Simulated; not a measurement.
# Zr2In2Au4, PBEsol: a self-consistent calculation at fixed positions

Program: an electronic-structure code (development build), plane waves with its own PAW datasets. The cell is disordered. It was generated, and needn't be a real material.

## Input

Lengths are in Å, energies in eV and positions fractional. Keys for the starting density, mixing and convergence are left out.

```yaml
crystal:
  lattice:
    - [5.334344, 0.656974, -0.816585]
    - [0.350073, 5.474, 0.323242]
    - [1.257869, 0.026578, 5.745388]
  atoms:
    - { symbol: Zr, position: [0.813918, 0.301945, 0.473317] }
    - { symbol: Zr, position: [0.464754, 0.818346, 0.530882] }
    - { symbol: In, position: [0.059973, 0.010489, 0.861093] }
    - { symbol: In, position: [0.884305, 0.520196, 0.902736] }
    - { symbol: Au, position: [0.414139, 0.678588, 0.070983] }
    - { symbol: Au, position: [0.619909, 0.07834, 0.107241] }
    - { symbol: Au, position: [0.366198, 0.348727, 0.774949] }
    - { symbol: Au, position: [0.994402, 0.760989, 0.334632] }
kpoints:
  mp_grid: { grid: [4, 4, 3], shift: [0.5, 0.0, 0.5] }
magnetization:
  spin_polarized: false
scf:
  occupations: { method: methfessel_paxton, width: 0.2635 }
  lower_state_search: "off"
hamiltonian:
  pseudopotentials: { kind: paw }
  xc: pbesol
basis:
  ecutwfc: 420
```

## Result

- Free energy: -71336.5091 eV per cell, -8917.0636 eV per atom (its zero depends on the PAW datasets)
- Energy extrapolated to zero smearing: -71336.5072 eV per cell
- Valence electrons: 126
- k-points at the start of the run: 24
- Spin: not polarised

Electrons near each atom are the smooth valence density's integral over a sphere (radii in Å: Zr 1.40, In 1.40, Au 1.40). The spheres may overlap, only waves up to 11 Å⁻¹ are summed, and the values aren't ionic charges.

| Atom | Electrons |
|---|---|
| Zr 1 | 9.90 |
| Zr 2 | 9.88 |
| In 3 | 11.70 |
| In 4 | 11.59 |
| Au 5 | 18.01 |
| Au 6 | 17.96 |
| Au 7 | 18.00 |
| Au 8 | 17.91 |

Long-wave Fourier components of the smooth valence density, as its integral over the cell times exp(-iG·r), in electrons:

| h k l | d, Å | Re | Im |
|---|---|---|---|
| 0 0 1 | 5.857 | 19.1 | -0.43 |
| 0 1 0 | 5.399 | -0.15 | 10.2 |
| 1 0 0 | 5.346 | -7.86 | 0.94 |
| 1 1 0 | 4.170 | 9.90 | 12.2 |
| 0 1 1 | 4.106 | 22.9 | -13.4 |
| 1 0 1 | 4.054 | 2.20 | -4.63 |
| 1 0 -1 | 3.851 | -26.2 | -2.11 |
| 0 1 -1 | 3.846 | -21.7 | 9.38 |
| 1 1 1 | 3.553 | 11.1 | -1.24 |
| 1 -1 0 | 3.512 | -7.91 | -1.14 |
| 1 1 -1 | 3.260 | -7.56 | 7.25 |
| 1 -1 -1 | 3.024 | -1.28 | -13.4 |
| 1 -1 1 | 3.000 | 3.47 | 28.4 |
| 0 0 2 | 2.929 | 5.01 | 7.32 |

This state isn't known to be the ground state.
